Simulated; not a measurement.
# Ba2Cd2As2F2, r2SCAN: a self-consistent calculation at fixed positions

Program: an electronic-structure code (development build), plane waves with its own PAW datasets. The cell is a known structure type with other elements put in, at an estimated volume. It was generated, and needn't be a real material.

## Input

Lengths are in Å, energies in eV and positions fractional. Keys for the starting density, mixing and convergence are left out.

```yaml
crystal:
  lattice:
    - [4.462621, 0.0, 0.0]
    - [0.0, 4.462621, 0.0]
    - [0.0, 0.0, 9.492034]
  atoms:
    - { symbol: Ba, position: [0.25, 0.25, 0.35865] }
    - { symbol: Ba, position: [0.75, 0.75, 0.64135] }
    - { symbol: Cd, position: [0.25, 0.75, 0.0] }
    - { symbol: Cd, position: [0.75, 0.25, 0.0] }
    - { symbol: As, position: [0.25, 0.25, 0.81486] }
    - { symbol: As, position: [0.75, 0.75, 0.18514] }
    - { symbol: F, position: [0.25, 0.75, 0.5] }
    - { symbol: F, position: [0.75, 0.25, 0.5] }
kpoints:
  mp_grid: { grid: [4, 4, 2], shift: [0.5, 0.5, 0.0] }
magnetization:
  spin_polarized: false
scf:
  occupations: { method: fermi_dirac, width: 0.0352 }
  lower_state_search: "off"
hamiltonian:
  pseudopotentials: { kind: paw }
  xc: r2scan
basis:
  ecutwfc: 500
```

## Result

- Free energy: -39824.8321 eV per cell, -4978.1040 eV per atom (its zero depends on the PAW datasets)
- Energy extrapolated to zero smearing: -39824.8321 eV per cell
- Valence electrons: 104
- k-points at the start of the run: 6
- Spin: not polarised

Electrons near each atom are the smooth valence density's integral over a sphere (radii in Å: Ba 1.40, Cd 1.40, As 1.40, F 0.96). The spheres may overlap, only waves up to 11 Å⁻¹ are summed, and the values aren't ionic charges.

| Atom | Electrons |
|---|---|
| Ba 1 | 7.35 |
| Ba 2 | 7.35 |
| Cd 3 | 18.69 |
| Cd 4 | 18.69 |
| As 5 | 14.04 |
| As 6 | 14.04 |
| F 7 | 6.75 |
| F 8 | 6.75 |

Long-wave Fourier components of the smooth valence density, as its integral over the cell times exp(-iG·r), in electrons:

| h k l | d, Å | Re | Im |
|---|---|---|---|
| 0 0 1 | 9.492 | 24.8 | 0.00 |
| 0 0 2 | 4.746 | 26.4 | 0.00 |
| 0 1 1 | 4.039 | 13.8 | 0.00 |
| 0 1 -1 | 4.039 | -13.8 | 0.00 |
| 1 0 1 | 4.039 | 13.8 | 0.00 |
| 1 0 -1 | 4.039 | -13.8 | 0.00 |
| 0 1 2 | 3.251 | 23.2 | 0.00 |
| 0 1 -2 | 3.251 | -23.2 | 0.00 |
| 1 0 2 | 3.251 | 23.2 | 0.00 |
| 1 0 -2 | 3.251 | -23.2 | 0.00 |
| 0 0 3 | 3.164 | 3.50 | 0.00 |
| 1 1 0 | 3.155 | 10.9 | 0.00 |
| 1 -1 0 | 3.155 | -10.9 | 0.00 |
| 1 1 1 | 2.994 | 12.2 | 0.00 |

This state isn't known to be the ground state.
